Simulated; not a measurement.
# SnNa2F6, PBE: a self-consistent calculation at fixed positions

Program: an electronic-structure code (development build), plane waves with its own PAW datasets. The cell is a known structure type with other elements put in, at an estimated volume. It was generated, and needn't be a real material.

## Input

Lengths are in Å, energies in eV and positions fractional. Keys for the starting density, mixing and convergence are left out.

```yaml
crystal:
  lattice:
    - [0.0, 4.021365, 4.021365]
    - [4.021365, 0.0, 4.021365]
    - [4.021365, 4.021365, 0.0]
  atoms:
    - { symbol: Sn, position: [0.0, 0.0, 0.0] }
    - { symbol: Na, position: [0.25, 0.25, 0.25] }
    - { symbol: Na, position: [0.75, 0.75, 0.75] }
    - { symbol: F, position: [0.798, 0.202, 0.202] }
    - { symbol: F, position: [0.202, 0.798, 0.202] }
    - { symbol: F, position: [0.202, 0.798, 0.798] }
    - { symbol: F, position: [0.798, 0.202, 0.798] }
    - { symbol: F, position: [0.202, 0.202, 0.798] }
    - { symbol: F, position: [0.798, 0.798, 0.202] }
kpoints:
  mp_grid: { grid: [4, 4, 4], shift: [0.0, 0.0, 0.0] }
magnetization:
  spin_polarized: false
scf:
  occupations: { method: gaussian, width: 0.2207 }
  lower_state_search: "off"
hamiltonian:
  pseudopotentials: { kind: paw }
  xc: pbe
basis:
  ecutwfc: 420
```

## Result

- Free energy: -13837.1100 eV per cell, -1537.4567 eV per atom (its zero depends on the PAW datasets)
- Energy extrapolated to zero smearing: -13837.1100 eV per cell
- Valence electrons: 74
- k-points at the start of the run: 8
- Spin: not polarised

Electrons near each atom are the smooth valence density's integral over a sphere (radii in Å: Sn 1.40, Na 1.40, F 0.96). The spheres may overlap, only waves up to 11 Å⁻¹ are summed, and the values aren't ionic charges.

| Atom | Electrons |
|---|---|
| Sn 1 | 19.46 |
| Na 2 | 8.07 |
| Na 3 | 8.07 |
| F 4 | 7.04 |
| F 5 | 7.04 |
| F 6 | 7.04 |
| F 7 | 7.04 |
| F 8 | 7.04 |
| F 9 | 7.04 |

Long-wave Fourier components of the smooth valence density, as its integral over the cell times exp(-iG·r), in electrons:

| h k l | d, Å | Re | Im |
|---|---|---|---|
| 0 0 1 | 4.644 | 21.9 | 0.00 |
| 0 1 0 | 4.644 | 21.9 | 0.00 |
| 1 0 0 | 4.644 | 21.9 | 0.00 |
| 1 1 1 | 4.644 | 21.9 | 0.00 |
| 0 1 1 | 4.021 | 10.0 | 0.00 |
| 1 0 1 | 4.021 | 10.0 | 0.00 |
| 1 1 0 | 4.021 | 10.0 | 0.00 |
| 0 1 -1 | 2.844 | 13.8 | 0.00 |
| 1 0 -1 | 2.844 | 13.8 | 0.00 |
| 1 1 2 | 2.844 | 13.8 | 0.00 |
| 1 2 1 | 2.844 | 13.8 | 0.00 |
| 1 -1 0 | 2.844 | 13.8 | 0.00 |
| 2 1 1 | 2.844 | 13.8 | 0.00 |
| 0 1 2 | 2.425 | 4.91 | 0.00 |

This state isn't known to be the ground state.
